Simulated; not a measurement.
# Ba2Ti2O6, r2SCAN +U: a self-consistent calculation at fixed positions

Program: an electronic-structure code (development build), plane waves with its own PAW datasets. The cell matches entry 9016624 of the Crystallography Open Database, at 0.998 times its volume per atom.

## Input

Lengths are in Å, energies in eV and positions fractional. Keys for the starting density, mixing and convergence are left out.

```yaml
crystal:
  lattice:
    - [4.01344937, 0.01142371, 4.0019657]
    - [0.01145369, 4.00197569, 0.0]
    - [3.99054199, -0.01142371, -4.0019657]
  atoms:
    - { symbol: Ba, position: [0.0, 0.0, 0.0] }
    - { symbol: Ba, position: [0.5, 0.0, 0.5] }
    - { symbol: Ti, position: [0.4893, 0.4893, 0.0] }
    - { symbol: Ti, position: [0.9893, 0.4893, 0.5] }
    - { symbol: O, position: [0.26565, 0.5113, 0.24565] }
    - { symbol: O, position: [0.76565, 0.5113, 0.74565] }
    - { symbol: O, position: [0.26565, 0.5113, 0.75435] }
    - { symbol: O, position: [0.76565, 0.5113, 0.25435] }
    - { symbol: O, position: [0.0113, 0.02, 0.5] }
    - { symbol: O, position: [0.5113, 0.02, 0.0] }
kpoints:
  mp_grid: { grid: [3, 5, 3], shift: [0.5, 0.0, 0.5] }
magnetization:
  spin_polarized: false
scf:
  occupations: { method: fermi_dirac, width: 0.0657 }
hamiltonian:
  pseudopotentials: { kind: paw }
  xc: r2scan
  hubbard:
    projectors: all-electron-ortho-atomic
    sites:
      - { species: Ti, l: d, u_eff: 5.4 }
      - { species: O, l: p, u_eff: 6.68 }
basis:
  ecutwfc: 500
```

## Result

- Free energy: -20345.5332 eV per cell, -2034.5533 eV per atom (its zero depends on the PAW datasets)
- Energy extrapolated to zero smearing: -20345.5332 eV per cell
- Valence electrons: 80
- k-points at the start of the run: 16
- Spin: not polarised

Electrons near each atom are the smooth valence density's integral over a sphere (radii in Å: Ba 1.40, Ti 1.40, O 0.95). The spheres may overlap, only waves up to 11 Å⁻¹ are summed, and the values aren't ionic charges.

| Atom | Electrons |
|---|---|
| Ba 1 | 7.42 |
| Ba 2 | 7.42 |
| Ti 3 | 11.55 |
| Ti 4 | 11.55 |
| O 5 | 5.87 |
| O 6 | 5.87 |
| O 7 | 5.87 |
| O 8 | 5.87 |
| O 9 | 5.87 |
| O 10 | 5.87 |

Eigenvalues of the Hubbard occupation matrices (for one spin):

- Ti 3 3d: 0.12 0.12 0.12 0.28 0.28
- Ti 4 3d: 0.12 0.12 0.12 0.28 0.28
- O 5 2p: 0.83 0.91 0.92
- O 6 2p: 0.83 0.91 0.92
- O 7 2p: 0.83 0.91 0.92
- O 8 2p: 0.83 0.91 0.92
- O 9 2p: 0.83 0.91 0.92
- O 10 2p: 0.83 0.91 0.92

Long-wave Fourier components of the smooth valence density, as its integral over the cell times exp(-iG·r), in electrons:

| h k l | d, Å | Re | Im |
|---|---|---|---|
| 1 0 1 | 4.002 | -16.8 | -0.98 |
| 1 0 -1 | 4.002 | -16.8 | -0.98 |
| 0 1 0 | 4.002 | -16.8 | -0.98 |
| 2 0 0 | 2.834 | 10.6 | 4.09 |
| 1 1 1 | 2.834 | 10.6 | 4.09 |
| 1 1 -1 | 2.834 | 10.6 | 4.09 |
| 0 0 2 | 2.826 | 10.4 | 0.00 |
| 1 -1 1 | 2.826 | 10.4 | 0.00 |
| 1 -1 -1 | 2.826 | 10.4 | 0.00 |
| 2 1 0 | 2.317 | 14.4 | -8.28 |
| 0 1 -2 | 2.308 | 14.8 | -2.77 |
| 0 1 2 | 2.308 | 14.8 | -2.77 |
| 2 -1 0 | 2.308 | 14.8 | -2.77 |
| 2 0 2 | 2.001 | 29.5 | -2.11 |

This state isn't known to be the ground state.
